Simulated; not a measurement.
# Sr3V2O8, a composed functional: a self-consistent calculation at fixed positions

Program: an electronic-structure code (development build), plane waves with its own PAW datasets. The cell is strained, with displaced atoms. It was generated, and needn't be a real material.

## Input

Lengths are in Å, energies in eV and positions fractional. Keys for the starting density, mixing and convergence are left out.

```yaml
crystal:
  lattice:
    - [2.87656146, 1.64219988, 6.82562435]
    - [-2.86548462, 1.63951998, 6.82162655]
    - [0.00321756, -3.29545207, 6.82695148]
  atoms:
    - { symbol: Sr, position: [0.00746111, 0.99228299, 0.00512097] }
    - { symbol: Sr, position: [0.7893737, 0.81665524, 0.78187279] }
    - { symbol: Sr, position: [0.19523366, 0.216524, 0.19350028] }
    - { symbol: V, position: [0.59340232, 0.58253211, 0.60437929] }
    - { symbol: V, position: [0.40464007, 0.40196283, 0.39352758] }
    - { symbol: O, position: [0.66861142, 0.67451112, 0.67876403] }
    - { symbol: O, position: [0.32645573, 0.3124737, 0.33016599] }
    - { symbol: O, position: [0.73039638, 0.24288589, 0.73115792] }
    - { symbol: O, position: [0.72514881, 0.73538691, 0.24205005] }
    - { symbol: O, position: [0.25081077, 0.73152136, 0.72149716] }
    - { symbol: O, position: [0.28401437, 0.72879742, 0.28340916] }
    - { symbol: O, position: [0.76524057, 0.27510741, 0.25980429] }
    - { symbol: O, position: [0.2511168, 0.28260672, 0.7743197] }
kpoints:
  mp_grid: { grid: [4, 4, 4], shift: [0.0, 0.0, 0.0] }
magnetization:
  spin_polarized: false
scf:
  occupations: { method: cold, width: 0.2136 }
  lower_state_search: "off"
hamiltonian:
  pseudopotentials: { kind: paw }
  xc: { exchange: r2scan, correlation: pbe }
basis:
  ecutwfc: 500
```

## Result

- Free energy: -21065.0559 eV per cell, -1620.3889 eV per atom (its zero depends on the PAW datasets)
- Energy extrapolated to zero smearing: -21065.0559 eV per cell
- Valence electrons: 104
- k-points at the start of the run: 36
- Spin: not polarised

Electrons near each atom are the smooth valence density's integral over a sphere (radii in Å: Sr 1.40, V 1.40, O 0.95). The spheres may overlap, only waves up to 11 Å⁻¹ are summed, and the values aren't ionic charges.

| Atom | Electrons |
|---|---|
| Sr 1 | 7.96 |
| Sr 2 | 7.96 |
| Sr 3 | 7.97 |
| V 4 | 15.44 |
| V 5 | 15.29 |
| O 6 | 5.80 |
| O 7 | 5.88 |
| O 8 | 5.83 |
| O 9 | 5.74 |
| O 10 | 5.80 |
| O 11 | 5.86 |
| O 12 | 5.73 |
| O 13 | 5.69 |

Long-wave Fourier components of the smooth valence density, as its integral over the cell times exp(-iG·r), in electrons:

| h k l | d, Å | Re | Im |
|---|---|---|---|
| 1 1 1 | 6.825 | 2.10 | 0.33 |
| 1 0 0 | 4.826 | -13.8 | -0.26 |
| 0 1 0 | 4.820 | -14.6 | -1.11 |
| 0 0 1 | 4.800 | -12.7 | 0.11 |
| 1 0 1 | 4.468 | 7.10 | -0.54 |
| 0 1 1 | 4.467 | 6.54 | -0.42 |
| 1 1 0 | 4.444 | 8.15 | 0.17 |
| 2 1 1 | 3.565 | -15.8 | -1.74 |
| 1 2 1 | 3.559 | -14.6 | 0.16 |
| 1 1 2 | 3.556 | -16.5 | -1.65 |
| 2 2 2 | 3.412 | -22.7 | -0.85 |
| 2 1 2 | 3.161 | 21.3 | 1.56 |
| 1 2 2 | 3.158 | 20.5 | 2.21 |
| 2 2 1 | 3.150 | 21.2 | 0.96 |

This state isn't known to be the ground state.
